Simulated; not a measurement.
# Te2I2Bi2, a composed functional: a self-consistent calculation at fixed positions

Program: an electronic-structure code (development build), plane waves with its own PAW datasets. The cell is strained, with displaced atoms. It was generated, and needn't be a real material.

## Input

Lengths are in Å, energies in eV and positions fractional. Keys for the starting density, mixing and convergence are left out.

```yaml
crystal:
  lattice:
    - [6.242435, 3.760878, -0.133732]
    - [-2.093892, 3.783534, -0.086667]
    - [-0.03701, -0.178756, 6.665566]
  atoms:
    - { symbol: Te, position: [0.33422, 0.982383, 0.412843] }
    - { symbol: Te, position: [0.833161, 0.481969, 0.425146] }
    - { symbol: I, position: [0.18959, 0.473765, 0.738506] }
    - { symbol: I, position: [0.646424, 0.97669, 0.714108] }
    - { symbol: Bi, position: [0.985938, 0.993802, 0.006423] }
    - { symbol: Bi, position: [0.477495, 0.506371, 0.002525] }
kpoints:
  mp_grid: { grid: [3, 4, 3], shift: [0.0, 0.5, 0.5] }
magnetization:
  spin_polarized: false
scf:
  occupations: { method: methfessel_paxton, width: 0.0632 }
  lower_state_search: "off"
hamiltonian:
  pseudopotentials: { kind: paw }
  xc: { exchange: r2scan, correlation: pbe }
basis:
  ecutwfc: 500
```

## Result

- Free energy: -53858.9515 eV per cell, -8976.4919 eV per atom (its zero depends on the PAW datasets)
- Energy extrapolated to zero smearing: -53858.9512 eV per cell
- Valence electrons: 96
- k-points at the start of the run: 18
- Spin: not polarised

Electrons near each atom are the smooth valence density's integral over a sphere (radii in Å: Te 1.40, I 1.40, Bi 1.40). The spheres may overlap, only waves up to 11 Å⁻¹ are summed, and the values aren't ionic charges.

| Atom | Electrons |
|---|---|
| Te 1 | 14.00 |
| Te 2 | 13.98 |
| I 3 | 15.12 |
| I 4 | 15.04 |
| Bi 5 | 12.59 |
| Bi 6 | 12.68 |

Long-wave Fourier components of the smooth valence density, as its integral over the cell times exp(-iG·r), in electrons:

| h k l | d, Å | Re | Im |
|---|---|---|---|
| 1 0 0 | 7.279 | -3.58 | -2.65 |
| 0 0 1 | 6.658 | -3.63 | 14.8 |
| 1 0 -1 | 5.002 | -0.03 | 0.25 |
| 1 0 1 | 4.829 | 2.67 | -5.33 |
| 0 1 0 | 4.319 | -0.01 | 0.56 |
| 1 1 0 | 3.774 | -4.47 | 0.32 |
| 0 1 -1 | 3.691 | -1.66 | 1.76 |
| 1 -1 0 | 3.658 | -2.52 | 6.22 |
| 2 0 0 | 3.640 | -4.12 | 3.89 |
| 0 1 1 | 3.560 | -0.98 | -0.60 |
| 1 1 -1 | 3.360 | 52.7 | 25.8 |
| 0 0 2 | 3.329 | 7.29 | 10.3 |
| 2 0 -1 | 3.243 | 0.27 | -2.30 |
| 1 -1 1 | 3.227 | 1.02 | 11.1 |

This state isn't known to be the ground state.
